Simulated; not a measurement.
# Ni2Se2, PBE: a self-consistent calculation at fixed positions

Program: an electronic-structure code (development build), plane waves with its own PAW datasets. The cell is strained, with displaced atoms. It was generated, and needn't be a real material.

## Input

Lengths are in Å, energies in eV and positions fractional. Keys for the starting density, mixing and convergence are left out.

```yaml
crystal:
  lattice:
    - [1.803806, 3.108982, -0.038843]
    - [-1.809932, 3.112518, 0.006676]
    - [-0.066623, -0.027182, 5.318015]
  atoms:
    - { symbol: Ni, position: [0.956617, 0.001085, 0.012919] }
    - { symbol: Ni, position: [0.003748, 0.988786, 0.557421] }
    - { symbol: Se, position: [0.290026, 0.389257, 0.195522] }
    - { symbol: Se, position: [0.659124, 0.635214, 0.772214] }
kpoints:
  mp_grid: { grid: [6, 6, 4], shift: [0.5, 0.5, 0.0] }
magnetization:
  spin_polarized: false
scf:
  occupations: { method: cold, width: 0.0493 }
  lower_state_search: "off"
hamiltonian:
  pseudopotentials: { kind: paw }
  xc: pbe
basis:
  ecutwfc: 420
```

## Result

- Free energy: -22617.5683 eV per cell, -5654.3921 eV per atom (its zero depends on the PAW datasets)
- Energy extrapolated to zero smearing: -22617.5681 eV per cell
- Valence electrons: 68
- k-points at the start of the run: 72
- Spin: not polarised

Electrons near each atom are the smooth valence density's integral over a sphere (radii in Å: Ni 1.38, Se 1.40). The spheres may overlap, only waves up to 11 Å⁻¹ are summed, and the values aren't ionic charges.

| Atom | Electrons |
|---|---|
| Ni 1 | 18.31 |
| Ni 2 | 17.68 |
| Se 3 | 15.29 |
| Se 4 | 15.30 |

Long-wave Fourier components of the smooth valence density, as its integral over the cell times exp(-iG·r), in electrons:

| h k l | d, Å | Re | Im |
|---|---|---|---|
| 0 0 1 | 5.316 | 7.57 | 5.09 |
| 0 1 0 | 3.127 | 11.9 | 2.11 |
| 1 0 0 | 3.121 | 18.4 | 1.97 |
| 1 1 0 | 3.111 | 19.4 | 3.65 |
| 1 0 -1 | 2.724 | 16.1 | 1.13 |
| 0 1 1 | 2.715 | -16.7 | 2.20 |
| 1 1 -1 | 2.697 | -19.7 | -0.38 |
| 0 1 -1 | 2.676 | 11.2 | -6.23 |
| 1 1 1 | 2.673 | 16.6 | 9.40 |
| 1 0 1 | 2.661 | -18.3 | 2.20 |
| 0 0 2 | 2.658 | 4.87 | -14.1 |
| 1 0 -2 | 2.051 | 30.3 | 10.9 |
| 0 1 2 | 2.042 | 23.8 | -7.68 |
| 1 1 -2 | 2.031 | 15.3 | 12.1 |

This state isn't known to be the ground state.
